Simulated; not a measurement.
# ErO6C3H3, a composed functional: a self-consistent calculation at fixed positions

Program: an electronic-structure code (development build), plane waves with its own PAW datasets. The cell is a known structure type with other elements put in, at an estimated volume. It was generated, and needn't be a real material.

## Input

Lengths are in Å, energies in eV and positions fractional. Keys for the starting density, mixing and convergence are left out.

```yaml
crystal:
  lattice:
    - [5.19991331, 3.00216582, 1.32221255]
    - [-5.19991331, 3.00216582, 1.32221255]
    - [0.0, -6.00434267, 1.32221255]
  atoms:
    - { symbol: Er, position: [0.8458, 0.8457, 0.8458] }
    - { symbol: O, position: [0.9631, 0.5658, 0.9631] }
    - { symbol: O, position: [0.9631, 0.9631, 0.5658] }
    - { symbol: O, position: [0.5658, 0.9631, 0.9631] }
    - { symbol: O, position: [0.2575, 0.514, 0.2575] }
    - { symbol: O, position: [0.2575, 0.2575, 0.514] }
    - { symbol: O, position: [0.514, 0.2575, 0.2575] }
    - { symbol: C, position: [0.2319, 0.6942, 0.2319] }
    - { symbol: C, position: [0.2319, 0.2319, 0.6942] }
    - { symbol: C, position: [0.6942, 0.2319, 0.2319] }
    - { symbol: H, position: [0.468779, 0.984352, 0.468779] }
    - { symbol: H, position: [0.468779, 0.468779, 0.984351] }
    - { symbol: H, position: [0.984352, 0.468779, 0.468779] }
kpoints:
  mp_grid: { grid: [5, 5, 5], shift: [0.5, 0.5, 0.5] }
magnetization:
  spin_polarized: false
scf:
  occupations: { method: fermi_dirac }
  lower_state_search: "off"
hamiltonian:
  pseudopotentials: { kind: paw }
  xc: { exchange: slater, correlation: pbe }
basis:
  ecutwfc: 420
```

## Result

- Free energy: -15827.9320 eV per cell, -1217.5332 eV per atom (its zero depends on the PAW datasets)
- Energy extrapolated to zero smearing: -15827.5838 eV per cell
- Valence electrons: 73
- k-points at the start of the run: 39
- Spin: not polarised

Electrons near each atom are the smooth valence density's integral over a sphere (radii in Å: Er 1.40, O 0.95, C 1.06, H 0.66). The spheres may overlap, only waves up to 11 Å⁻¹ are summed, and the values aren't ionic charges.

| Atom | Electrons |
|---|---|
| Er 1 | 19.81 |
| O 2 | 5.96 |
| O 3 | 5.96 |
| O 4 | 5.96 |
| O 5 | 5.94 |
| O 6 | 5.94 |
| O 7 | 5.94 |
| C 8 | 5.83 |
| C 9 | 5.83 |
| C 10 | 5.83 |
| H 11 | 0.89 |
| H 12 | 0.89 |
| H 13 | 0.89 |

Long-wave Fourier components of the smooth valence density, as its integral over the cell times exp(-iG·r), in electrons:

| h k l | d, Å | Re | Im |
|---|---|---|---|
| 1 -1 0 | 5.200 | 16.5 | -0.01 |
| 0 1 -1 | 5.200 | 16.5 | 0.01 |
| 1 0 -1 | 5.200 | 16.5 | 0.00 |
| 0 0 1 | 3.630 | 7.78 | 5.28 |
| 1 0 0 | 3.630 | 7.78 | 5.28 |
| 0 1 0 | 3.630 | 7.77 | 5.28 |
| 1 -2 1 | 3.002 | 0.87 | -1.24 |
| 1 1 -2 | 3.002 | 0.87 | -1.21 |
| 2 -1 -1 | 3.002 | 0.87 | 1.21 |
| 1 -1 1 | 2.977 | -6.19 | 19.0 |
| 1 1 -1 | 2.977 | -6.21 | 19.1 |
| 1 -1 -1 | 2.977 | -6.21 | -19.1 |
| 2 -2 0 | 2.600 | 22.0 | -0.02 |
| 0 2 -2 | 2.600 | 22.0 | 0.02 |

This state isn't known to be the ground state.
